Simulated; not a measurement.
# Br3PbCs, PBE: a self-consistent calculation at fixed positions

Program: an electronic-structure code (development build), plane waves with its own PAW datasets. The cell is strained, with displaced atoms. It was generated, and needn't be a real material.

## Input

Lengths are in Å, energies in eV and positions fractional. Keys for the starting density, mixing and convergence are left out.

```yaml
crystal:
  lattice:
    - [5.859844, -0.006776, 0.001336]
    - [-0.006776, 5.852028, 0.001728]
    - [0.001336, 0.001728, 5.867646]
  atoms:
    - { symbol: Br, position: [0.009206, 0.497953, 0.498292] }
    - { symbol: Br, position: [0.506253, 0.004025, 0.50339] }
    - { symbol: Br, position: [0.50366, 0.507474, 0.00205] }
    - { symbol: Pb, position: [0.494844, 0.497972, 0.505218] }
    - { symbol: Cs, position: [0.001348, 0.99757, 0.004628] }
kpoints:
  mp_grid: { grid: [3, 3, 3], shift: [0.5, 0.0, 0.5] }
magnetization:
  spin_polarized: false
scf:
  occupations: { method: fermi_dirac }
  lower_state_search: "off"
hamiltonian:
  pseudopotentials: { kind: paw }
  xc: pbe
basis:
  ecutwfc: 420
```

## Result

- Free energy: -25933.1542 eV per cell, -5186.6308 eV per atom (its zero depends on the PAW datasets)
- Energy extrapolated to zero smearing: -25933.1542 eV per cell
- Valence electrons: 44
- k-points at the start of the run: 14
- Spin: not polarised

Electrons near each atom are the smooth valence density's integral over a sphere (radii in Å: Br 1.40, Pb 1.40, Cs 1.40). The spheres may overlap, only waves up to 11 Å⁻¹ are summed, and the values aren't ionic charges.

| Atom | Electrons |
|---|---|
| Br 1 | 6.09 |
| Br 2 | 6.08 |
| Br 3 | 6.09 |
| Pb 4 | 11.87 |
| Cs 5 | 6.67 |

Long-wave Fourier components of the smooth valence density, as its integral over the cell times exp(-iG·r), in electrons:

| h k l | d, Å | Re | Im |
|---|---|---|---|
| 0 0 1 | 5.868 | -10.6 | 0.17 |
| 1 0 0 | 5.860 | -10.6 | -0.40 |
| 0 1 0 | 5.852 | -10.6 | 0.01 |
| 1 0 1 | 4.147 | 9.93 | -0.08 |
| 1 -1 0 | 4.146 | 9.94 | 0.56 |
| 1 0 -1 | 4.145 | 9.92 | 1.00 |
| 0 1 1 | 4.145 | 9.94 | 0.33 |
| 0 1 -1 | 4.142 | 9.92 | 0.83 |
| 1 1 0 | 4.136 | 9.92 | 0.64 |
| 1 -1 -1 | 3.386 | 5.96 | -0.55 |
| 1 -1 1 | 3.386 | 5.95 | -0.38 |
| 1 1 1 | 3.382 | 5.91 | -0.90 |
| 1 1 -1 | 3.379 | 5.94 | -1.06 |
| 0 0 2 | 2.934 | 18.4 | -0.77 |

This state isn't known to be the ground state.
